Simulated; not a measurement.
# Ba14Zn7N14, PBE: a self-consistent calculation at fixed positions

Program: an electronic-structure code (development build), plane waves with its own PAW datasets. The cell is a slab in vacuum. It was generated, and needn't be a real material.

## Input

Lengths are in Å, energies in eV and positions fractional. Keys for the starting density, mixing and convergence are left out.

```yaml
crystal:
  lattice:
    - [4.229989, 0.0, 0.0]
    - [1.625597, -8.858827, 0.0]
    - [0.0, 0.0, 28.117355]
  atoms:
    - { symbol: Ba, position: [0.449094, 0.08117, 0.074973] }
    - { symbol: Ba, position: [0.585344, 0.752301, 0.185104] }
    - { symbol: Ba, position: [0.771372, 0.439313, 0.288694] }
    - { symbol: Ba, position: [0.865848, 0.130802, 0.390894] }
    - { symbol: Ba, position: [0.005654, 0.79823, 0.50025] }
    - { symbol: Ba, position: [0.163691, 0.503451, 0.593122] }
    - { symbol: Ba, position: [0.330604, 0.174245, 0.701535] }
    - { symbol: Ba, position: [0.797007, 0.424472, 0.081801] }
    - { symbol: Ba, position: [0.930917, 0.112314, 0.187496] }
    - { symbol: Ba, position: [0.070105, 0.789999, 0.299166] }
    - { symbol: Ba, position: [0.174931, 0.504196, 0.397881] }
    - { symbol: Ba, position: [0.334284, 0.178036, 0.496502] }
    - { symbol: Ba, position: [0.510139, 0.852261, 0.607946] }
    - { symbol: Ba, position: [0.632954, 0.525156, 0.712918] }
    - { symbol: Zn, position: [0.109895, 0.752508, 0.078925] }
    - { symbol: Zn, position: [0.258489, 0.440431, 0.182868] }
    - { symbol: Zn, position: [0.391894, 0.122132, 0.28703] }
    - { symbol: Zn, position: [0.537409, 0.794962, 0.397006] }
    - { symbol: Zn, position: [0.670202, 0.487464, 0.491731] }
    - { symbol: Zn, position: [0.790663, 0.167258, 0.604165] }
    - { symbol: Zn, position: [0.97427, 0.865754, 0.710215] }
    - { symbol: "N", position: [0.205351, 0.594877, 0.042609] }
    - { symbol: "N", position: [0.346552, 0.301532, 0.13911] }
    - { symbol: "N", position: [0.467644, 0.96496, 0.243544] }
    - { symbol: "N", position: [0.625956, 0.651976, 0.349335] }
    - { symbol: "N", position: [0.738643, 0.351194, 0.453702] }
    - { symbol: "N", position: [0.931115, 0.029774, 0.552534] }
    - { symbol: "N", position: [0.018039, 0.731274, 0.663277] }
    - { symbol: "N", position: [0.890956, 0.215357, 0.021301] }
    - { symbol: "N", position: [0.030649, 0.904443, 0.123245] }
    - { symbol: "N", position: [0.169656, 0.586356, 0.228174] }
    - { symbol: "N", position: [0.331239, 0.268068, 0.336454] }
    - { symbol: "N", position: [0.465952, 0.943621, 0.431275] }
    - { symbol: "N", position: [0.571358, 0.653643, 0.53777] }
    - { symbol: "N", position: [0.678509, 0.317811, 0.643103] }
kpoints:
  mp_grid: { grid: [4, 2, 1], shift: [0.5, 0.0, 0.0] }
magnetization:
  spin_polarized: false
scf:
  occupations: { method: gaussian, width: 0.0357 }
  lower_state_search: "off"
hamiltonian:
  pseudopotentials: { kind: paw }
  xc: pbe
basis:
  ecutwfc: 420
```

## Result

- Free energy: -111906.9194 eV per cell, -3197.3406 eV per atom (its zero depends on the PAW datasets)
- Energy extrapolated to zero smearing: -111906.9006 eV per cell
- Valence electrons: 294
- k-points at the start of the run: 4
- Spin: not polarised

Electrons near each atom are the smooth valence density's integral over a sphere (radii in Å: Ba 1.40, Zn 1.40, N 1.02). The spheres may overlap, only waves up to 11 Å⁻¹ are summed, and the values aren't ionic charges.

| Atom | Electrons |
|---|---|
| Ba 1 | 7.40 |
| Ba 2 | 7.45 |
| Ba 3 | 7.44 |
| Ba 4 | 7.43 |
| Ba 5 | 7.47 |
| Ba 6 | 7.41 |
| Ba 7 | 7.38 |
| Ba 8 | 7.44 |
| Ba 9 | 7.42 |
| Ba 10 | 7.42 |
| Ba 11 | 7.43 |
| Ba 12 | 7.41 |
| Ba 13 | 7.44 |
| Ba 14 | 7.37 |
| Zn 15 | 12.16 |
| Zn 16 | 12.22 |
| Zn 17 | 11.83 |
| Zn 18 | 12.54 |
| Zn 19 | 12.41 |
| Zn 20 | 12.04 |
| Zn 21 | 11.61 |
| N 22 | 4.61 |
| N 23 | 4.79 |
| N 24 | 4.72 |
| N 25 | 4.79 |
| N 26 | 4.96 |
| N 27 | 4.67 |
| N 28 | 4.74 |
| N 29 | 4.38 |
| N 30 | 4.70 |
| N 31 | 4.74 |
| N 32 | 4.69 |
| N 33 | 4.88 |
| N 34 | 4.72 |
| N 35 | 4.80 |

Long-wave Fourier components of the smooth valence density, as its integral over the cell times exp(-iG·r), in electrons:

| h k l | d, Å | Re | Im |
|---|---|---|---|
| 0 0 1 | 28.117 | -70.5 | -65.4 |
| 0 0 2 | 14.059 | -2.83 | -60.3 |
| 0 0 3 | 9.373 | 14.2 | -23.1 |
| 0 1 0 | 8.859 | -2.99 | 3.45 |
| 0 1 1 | 8.449 | -2.27 | 3.64 |
| 0 1 -1 | 8.449 | 0.20 | -7.81 |
| 0 1 2 | 7.495 | -9.37 | -1.59 |
| 0 1 -2 | 7.495 | -4.57 | -0.11 |
| 0 0 4 | 7.029 | -6.82 | 2.17 |
| 0 1 3 | 6.438 | 24.4 | 3.40 |
| 0 1 -3 | 6.438 | -3.02 | -3.10 |
| 0 0 5 | 5.623 | -18.8 | -13.3 |
| 0 1 4 | 5.506 | -7.51 | -5.34 |
| 0 1 -4 | 5.506 | -2.92 | 3.34 |

This state isn't known to be the ground state.
